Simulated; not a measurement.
# Mo4Zr6Ga6, BLYP: a self-consistent calculation at fixed positions

Program: an electronic-structure code (development build), plane waves with its own PAW datasets. The cell is a known structure type with other elements put in, then strained and with its atoms displaced. It was generated, and needn't be a real material.

## Input

Lengths are in Å, energies in eV and positions fractional. Keys for the starting density, mixing and convergence are left out.

```yaml
crystal:
  lattice:
    - [7.915369, 0.120207, 0.034076]
    - [-3.853582, 6.94002, 0.167]
    - [0.0237, 0.1478, 5.601832]
  atoms:
    - { symbol: Mo, position: [0.342548, 0.66048, 0.983804] }
    - { symbol: Mo, position: [0.693899, 0.361914, 0.492809] }
    - { symbol: Mo, position: [0.670853, 0.326059, 0.997039] }
    - { symbol: Mo, position: [0.332975, 0.660943, 0.489994] }
    - { symbol: Zr, position: [0.220602, 0.977807, 0.235913] }
    - { symbol: Zr, position: [0.218454, 0.226376, 0.742327] }
    - { symbol: Zr, position: [0.985742, 0.218128, 0.263349] }
    - { symbol: Zr, position: [0.77744, 0.02101, 0.762208] }
    - { symbol: Zr, position: [0.763085, 0.755393, 0.230434] }
    - { symbol: Zr, position: [0.006028, 0.764433, 0.73142] }
    - { symbol: Ga, position: [0.616183, 0.026992, 0.25709] }
    - { symbol: Ga, position: [0.614256, 0.621505, 0.729858] }
    - { symbol: Ga, position: [0.998049, 0.612127, 0.227798] }
    - { symbol: Ga, position: [0.387902, 0.001894, 0.749289] }
    - { symbol: Ga, position: [0.3637, 0.389128, 0.257458] }
    - { symbol: Ga, position: [0.998673, 0.398941, 0.754173] }
kpoints:
  mp_grid: { grid: [3, 3, 3], shift: [0.5, 0.0, 0.0] }
magnetization:
  spin_polarized: false
scf:
  occupations: { method: fermi_dirac }
  lower_state_search: "off"
hamiltonian:
  pseudopotentials: { kind: paw }
  xc: blyp
basis:
  ecutwfc: 420
```

## Result

- Free energy: -67815.4761 eV per cell, -4238.4673 eV per atom (its zero depends on the PAW datasets)
- Energy extrapolated to zero smearing: -67815.2522 eV per cell
- Valence electrons: 206
- k-points at the start of the run: 14
- Spin: not polarised

Electrons near each atom are the smooth valence density's integral over a sphere (radii in Å: Mo 1.40, Zr 1.40, Ga 1.40). The spheres may overlap, only waves up to 11 Å⁻¹ are summed, and the values aren't ionic charges.

| Atom | Electrons |
|---|---|
| Mo 1 | 12.50 |
| Mo 2 | 12.49 |
| Mo 3 | 12.50 |
| Mo 4 | 12.47 |
| Zr 5 | 10.02 |
| Zr 6 | 10.04 |
| Zr 7 | 10.09 |
| Zr 8 | 10.05 |
| Zr 9 | 10.03 |
| Zr 10 | 10.01 |
| Ga 11 | 12.33 |
| Ga 12 | 12.30 |
| Ga 13 | 12.41 |
| Ga 14 | 12.27 |
| Ga 15 | 12.29 |
| Ga 16 | 12.40 |

Long-wave Fourier components of the smooth valence density, as its integral over the cell times exp(-iG·r), in electrons:

| h k l | d, Å | Re | Im |
|---|---|---|---|
| 0 1 0 | 6.990 | -14.5 | -0.04 |
| 1 0 0 | 6.976 | -7.02 | 1.46 |
| 1 -1 0 | 6.800 | -15.0 | 1.25 |
| 0 0 1 | 5.596 | -0.31 | 0.22 |
| 0 1 1 | 4.485 | 1.75 | 0.31 |
| 1 0 1 | 4.436 | 0.97 | -0.15 |
| 1 -1 -1 | 4.362 | -1.51 | -0.27 |
| 1 0 -1 | 4.297 | -0.51 | 0.68 |
| 1 -1 1 | 4.281 | -3.17 | -0.49 |
| 0 1 -1 | 4.261 | 3.33 | -0.14 |
| 1 1 0 | 4.069 | 2.17 | -2.58 |
| 1 -2 0 | 3.964 | -5.94 | -4.91 |
| 2 -1 0 | 3.956 | 1.49 | -7.35 |
| 0 2 0 | 3.495 | -2.05 | -6.94 |

This state isn't known to be the ground state.
